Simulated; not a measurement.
# Ir4B4Ce2, r2SCAN: a self-consistent calculation at fixed positions

Program: an electronic-structure code (development build), plane waves with its own PAW datasets. The cell is disordered. It was generated, and needn't be a real material.

## Input

Lengths are in Å, energies in eV and positions fractional. Keys for the starting density, mixing and convergence are left out.

```yaml
crystal:
  lattice:
    - [5.144477, 0.82798, -0.658471]
    - [-0.003675, 5.190906, 0.372002]
    - [1.030593, 0.285777, 5.936982]
  atoms:
    - { symbol: Ir, position: [0.228512, 0.639503, 0.431266] }
    - { symbol: Ir, position: [0.919034, 0.966335, 0.825469] }
    - { symbol: Ir, position: [0.633878, 0.702581, 0.632065] }
    - { symbol: Ir, position: [0.313617, 0.136286, 0.514629] }
    - { symbol: B, position: [0.393491, 0.931224, 0.183871] }
    - { symbol: B, position: [0.345987, 0.915512, 0.855851] }
    - { symbol: B, position: [0.700828, 0.67567, 0.044505] }
    - { symbol: B, position: [0.604885, 0.278853, 0.70847] }
    - { symbol: Ce, position: [0.164225, 0.419994, 0.908298] }
    - { symbol: Ce, position: [0.832972, 0.091056, 0.29892] }
kpoints:
  mp_grid: { grid: [4, 4, 3], shift: [0.5, 0.0, 0.5] }
magnetization:
  spin_polarized: false
scf:
  occupations: { method: gaussian, width: 0.0617 }
  lower_state_search: standard
hamiltonian:
  pseudopotentials: { kind: paw }
  xc: r2scan
basis:
  ecutwfc: 500
```

## Result

- Free energy: -61599.1165 eV per cell, -6159.9117 eV per atom (its zero depends on the PAW datasets)
- Energy extrapolated to zero smearing: -61599.1082 eV per cell
- Valence electrons: 104
- k-points at the start of the run: 24
- Spin: not polarised

Electrons near each atom are the smooth valence density's integral over a sphere (radii in Å: Ir 1.40, B 1.15, Ce 1.40). The spheres may overlap, only waves up to 11 Å⁻¹ are summed, and the values aren't ionic charges.

| Atom | Electrons |
|---|---|
| Ir 1 | 16.00 |
| Ir 2 | 16.21 |
| Ir 3 | 16.14 |
| Ir 4 | 16.25 |
| B 5 | 2.64 |
| B 6 | 2.81 |
| B 7 | 2.44 |
| B 8 | 2.72 |
| Ce 9 | 9.42 |
| Ce 10 | 9.40 |

Long-wave Fourier components of the smooth valence density, as its integral over the cell times exp(-iG·r), in electrons:

| h k l | d, Å | Re | Im |
|---|---|---|---|
| 0 0 1 | 5.987 | -22.2 | 16.8 |
| 1 0 0 | 5.191 | 2.31 | -9.21 |
| 0 1 0 | 5.115 | 12.1 | 9.92 |
| 0 1 1 | 4.122 | -4.25 | -1.69 |
| 1 0 1 | 3.991 | 6.19 | 13.0 |
| 1 1 0 | 3.935 | -1.25 | 5.67 |
| 1 0 -1 | 3.857 | 22.1 | 12.1 |
| 0 1 -1 | 3.692 | 6.95 | -7.90 |
| 1 1 1 | 3.472 | 8.06 | -1.83 |
| 1 -1 0 | 3.409 | 13.7 | 12.0 |
| 1 1 -1 | 3.132 | 0.70 | 9.44 |
| 1 -1 -1 | 3.030 | 1.23 | -14.0 |
| 0 0 2 | 2.994 | 6.40 | 9.61 |
| 1 -1 1 | 2.899 | 1.81 | 22.2 |

This state isn't known to be the ground state.
